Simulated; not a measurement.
# NiC2Mn2, a composed functional: a self-consistent calculation at fixed positions

Program: an electronic-structure code (development build), plane waves with its own PAW datasets. The cell is a known structure type with other elements put in, then strained and with its atoms displaced. It was generated, and needn't be a real material.

## Input

Lengths are in Å, energies in eV and positions fractional. Keys for the starting density, mixing and convergence are left out.

```yaml
crystal:
  lattice:
    - [0.002068, 3.31602, -0.001215]
    - [3.316719, 0.002068, -0.002001]
    - [1.662631, 1.661008, -5.363063]
  atoms:
    - { symbol: Ni, position: [0.009793, 0.998122, 0.971483], spin: 2.0 }
    - { symbol: C, position: [0.396622, 0.459353, 0.290847] }
    - { symbol: C, position: [0.600912, 0.5574, 0.746014] }
    - { symbol: Mn, position: [0.7665, 0.253203, 0.467184], spin: 4.5 }
    - { symbol: Mn, position: [0.280313, 0.75291, 0.493833], spin: 4.5 }
kpoints:
  mp_grid: { grid: [6, 6, 4], shift: [0, 0, 0] }
magnetization:
  spin_polarized: true
scf:
  occupations: { method: fermi_dirac }
hamiltonian:
  pseudopotentials: { kind: paw }
  xc: { exchange: pbe, correlation: pbe, exx: { coeff: 0.229 } }
basis:
  ecutwfc: 420
```

## Result

- Free energy: -14129.1012 eV per cell, -2825.8202 eV per atom (its zero depends on the PAW datasets)
- Energy extrapolated to zero smearing: -14129.0952 eV per cell
- Valence electrons: 56
- k-points at the start of the run: 76
- Spin: collinear
- Total spin moment of the cell: about 5.9 μB

Electrons near each atom are the smooth valence density's integral over a sphere (radii in Å: Ni 1.38, C 1.06, Mn 1.40). The spheres may overlap, only waves up to 11 Å⁻¹ are summed, and the values aren't ionic charges. The spin moments are the program's own, from other spheres that don't overlap.

| Atom | Electrons | Spin moment, μB |
|---|---|---|
| Ni 1 | 16.90 | 1.11 |
| C 2 | 4.04 | -0.26 |
| C 3 | 3.53 | -0.34 |
| Mn 4 | 15.46 | 2.68 |
| Mn 5 | 15.73 | 1.92 |

Long-wave Fourier components of the smooth valence density, as its integral over the cell times exp(-iG·r), in electrons:

| h k l | d, Å | Re | Im |
|---|---|---|---|
| 0 0 1 | 5.362 | -11.0 | -0.18 |
| 0 1 1 | 3.170 | 11.1 | 2.57 |
| 1 0 1 | 3.169 | 14.2 | 1.89 |
| 0 1 0 | 3.167 | 9.14 | 0.40 |
| 1 0 0 | 3.167 | 8.94 | -0.79 |
| 0 0 2 | 2.681 | 26.7 | 10.1 |
| 0 1 2 | 2.433 | 17.4 | 4.03 |
| 1 0 2 | 2.432 | 11.0 | 2.44 |
| 1 0 -1 | 2.430 | 13.6 | -2.43 |
| 0 1 -1 | 2.430 | 15.1 | -2.26 |
| 1 1 1 | 2.346 | -3.11 | 1.84 |
| 1 -1 0 | 2.344 | -2.25 | 1.57 |
| 1 1 2 | 2.151 | 24.1 | 5.23 |
| 1 1 0 | 2.148 | 28.6 | -3.19 |

This state isn't known to be the ground state.
